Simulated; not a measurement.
# B4C4Ce2, PBE: a self-consistent calculation at fixed positions

Program: an electronic-structure code (development build), plane waves with its own PAW datasets. The cell is a crystal's, with a point defect. It was generated, and needn't be a real material.

## Input

Lengths are in Å, energies in eV and positions fractional. Keys for the starting density, mixing and convergence are left out.

```yaml
crystal:
  lattice:
    - [5.435272, 0.02923, 0.02018]
    - [0.02923, 5.408509, -0.027568]
    - [0.014451, -0.019742, 3.897545]
  atoms:
    - { symbol: B, position: [0.359814, 0.877008, 0.507215] }
    - { symbol: B, position: [0.146289, 0.359423, 0.506266] }
    - { symbol: C, position: [0.625741, 0.145602, 0.495322] }
    - { symbol: B, position: [0.867435, 0.641178, 0.491379] }
    - { symbol: Ce, position: [0.993418, 0.006623, 0.982423] }
    - { symbol: Ce, position: [0.498109, 0.503093, 0.005674] }
    - { symbol: C, position: [0.165505, 0.661205, 0.491412] }
    - { symbol: C, position: [0.326052, 0.162176, 0.494879] }
    - { symbol: C, position: [0.841629, 0.351368, 0.483126] }
    - { symbol: B, position: [0.654718, 0.839392, 0.50867] }
kpoints:
  mp_grid: { grid: [4, 4, 5], shift: [0.5, 0.0, 0.0] }
magnetization:
  spin_polarized: false
scf:
  occupations: { method: methfessel_paxton, width: 0.018 }
  lower_state_search: "off"
hamiltonian:
  pseudopotentials: { kind: paw }
  xc: pbe
total_charge: 2
basis:
  ecutwfc: 420
```

## Result

- Free energy: -14804.5058 eV per cell, -1480.4506 eV per atom (its zero depends on the PAW datasets)
- Energy extrapolated to zero smearing: -14804.5057 eV per cell
- Valence electrons: 50
- k-points at the start of the run: 40
- Spin: not polarised

Electrons near each atom are the smooth valence density's integral over a sphere (radii in Å: B 1.15, C 1.06, Ce 1.40). The spheres may overlap, only waves up to 11 Å⁻¹ are summed, and the values aren't ionic charges.

| Atom | Electrons |
|---|---|
| B 1 | 3.64 |
| B 2 | 3.73 |
| C 3 | 3.93 |
| B 4 | 3.59 |
| Ce 5 | 9.11 |
| Ce 6 | 9.11 |
| C 7 | 4.08 |
| C 8 | 4.29 |
| C 9 | 4.04 |
| B 10 | 3.52 |

Long-wave Fourier components of the smooth valence density, as its integral over the cell times exp(-iG·r), in electrons:

| h k l | d, Å | Re | Im |
|---|---|---|---|
| 1 0 0 | 5.435 | -0.20 | -0.40 |
| 0 1 0 | 5.408 | -0.02 | -1.75 |
| 0 0 1 | 3.897 | -6.37 | 0.01 |
| 1 1 0 | 3.854 | 7.09 | 0.60 |
| 1 -1 0 | 3.813 | 5.28 | -0.61 |
| 1 0 1 | 3.179 | 0.26 | 1.21 |
| 0 1 -1 | 3.177 | 0.18 | 0.30 |
| 1 0 -1 | 3.156 | -0.03 | 0.23 |
| 0 1 1 | 3.147 | -0.24 | 2.30 |
| 1 1 -1 | 2.743 | 11.3 | -0.79 |
| 1 -1 1 | 2.743 | 12.7 | 2.17 |
| 1 1 1 | 2.738 | 11.3 | -0.45 |
| 2 0 0 | 2.717 | 3.01 | 0.21 |
| 1 -1 -1 | 2.709 | 12.9 | 0.91 |

This state isn't known to be the ground state.
